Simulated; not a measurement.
# O7Li2TaHfLa, a composed functional: a self-consistent calculation at fixed positions

Program: an electronic-structure code (development build), plane waves with its own PAW datasets. The cell is a crystal's, with a point defect. It was generated, and needn't be a real material.

## Input

Lengths are in Å, energies in eV and positions fractional. Keys for the starting density, mixing and convergence are left out.

```yaml
crystal:
  lattice:
    - [-0.001407, 3.917007, -0.000757]
    - [3.935504, -0.001407, 0.001109]
    - [1.964352, 1.959641, -9.534376]
  atoms:
    - { symbol: O, position: [0.323535, 0.338541, 0.415505] }
    - { symbol: O, position: [0.714475, 0.779025, 0.574411] }
    - { symbol: O, position: [0.522823, 0.525562, 0.992812] }
    - { symbol: Li, position: [0.724258, 0.212004, 0.503884] }
    - { symbol: Li, position: [0.246049, 0.765082, 0.47667] }
    - { symbol: O, position: [0.564113, 0.081846, 0.798665] }
    - { symbol: O, position: [0.112776, 0.615865, 0.803882] }
    - { symbol: O, position: [0.428338, 0.941388, 0.189071] }
    - { symbol: O, position: [0.90098, 0.385643, 0.210918] }
    - { symbol: Ta, position: [0.421271, 0.36677, 0.226524] }
    - { symbol: Hf, position: [0.619295, 0.591589, 0.773448] }
    - { symbol: La, position: [0.986208, 0.962226, 0.011591] }
kpoints:
  mp_grid: { grid: [5, 5, 2], shift: [0.5, 0.5, 0.5] }
magnetization:
  spin_polarized: false
scf:
  occupations: { method: fermi_dirac }
  lower_state_search: "off"
hamiltonian:
  pseudopotentials: { kind: paw }
  xc:
    exchange: { pbe: { weight: 1.0, kappa: 1.151, mu: 0.2174 } }
    correlation: pbe
total_charge: -2
basis:
  ecutwfc: 420
```

## Result

- Free energy: -36293.9365 eV per cell, -3024.4947 eV per atom (its zero depends on the PAW datasets)
- Energy extrapolated to zero smearing: -36293.8438 eV per cell
- Valence electrons: 100
- k-points at the start of the run: 25
- Spin: not polarised

Electrons near each atom are the smooth valence density's integral over a sphere (radii in Å: O 0.95, Li 1.40, Ta 1.40, Hf 1.40, La 1.40). The spheres may overlap, only waves up to 11 Å⁻¹ are summed, and the values aren't ionic charges.

| Atom | Electrons |
|---|---|
| O 1 | 5.88 |
| O 2 | 5.83 |
| O 3 | 5.78 |
| Li 4 | 3.83 |
| Li 5 | 3.23 |
| O 6 | 5.87 |
| O 7 | 5.88 |
| O 8 | 5.93 |
| O 9 | 5.89 |
| Ta 10 | 12.84 |
| Hf 11 | 25.21 |
| La 12 | 8.42 |

Long-wave Fourier components of the smooth valence density, as its integral over the cell times exp(-iG·r), in electrons:

| h k l | d, Å | Re | Im |
|---|---|---|---|
| 0 0 1 | 9.535 | 12.5 | 11.5 |
| 0 0 2 | 4.767 | -24.4 | 4.08 |
| 0 1 0 | 3.855 | -21.3 | 6.99 |
| 0 1 1 | 3.854 | -24.4 | -7.55 |
| 1 0 1 | 3.837 | -20.3 | -6.33 |
| 1 0 0 | 3.837 | -26.2 | 10.7 |
| 0 1 -1 | 3.347 | 20.1 | 11.5 |
| 0 1 2 | 3.345 | 20.3 | -9.10 |
| 1 0 2 | 3.335 | 22.0 | -10.2 |
| 1 0 -1 | 3.334 | 18.1 | 8.97 |
| 0 0 3 | 3.178 | -21.3 | -11.1 |
| 1 -1 0 | 2.777 | 17.4 | -3.82 |
| 1 1 1 | 2.775 | 17.8 | -2.91 |
| 0 1 -2 | 2.740 | 14.0 | 6.25 |

This state isn't known to be the ground state.
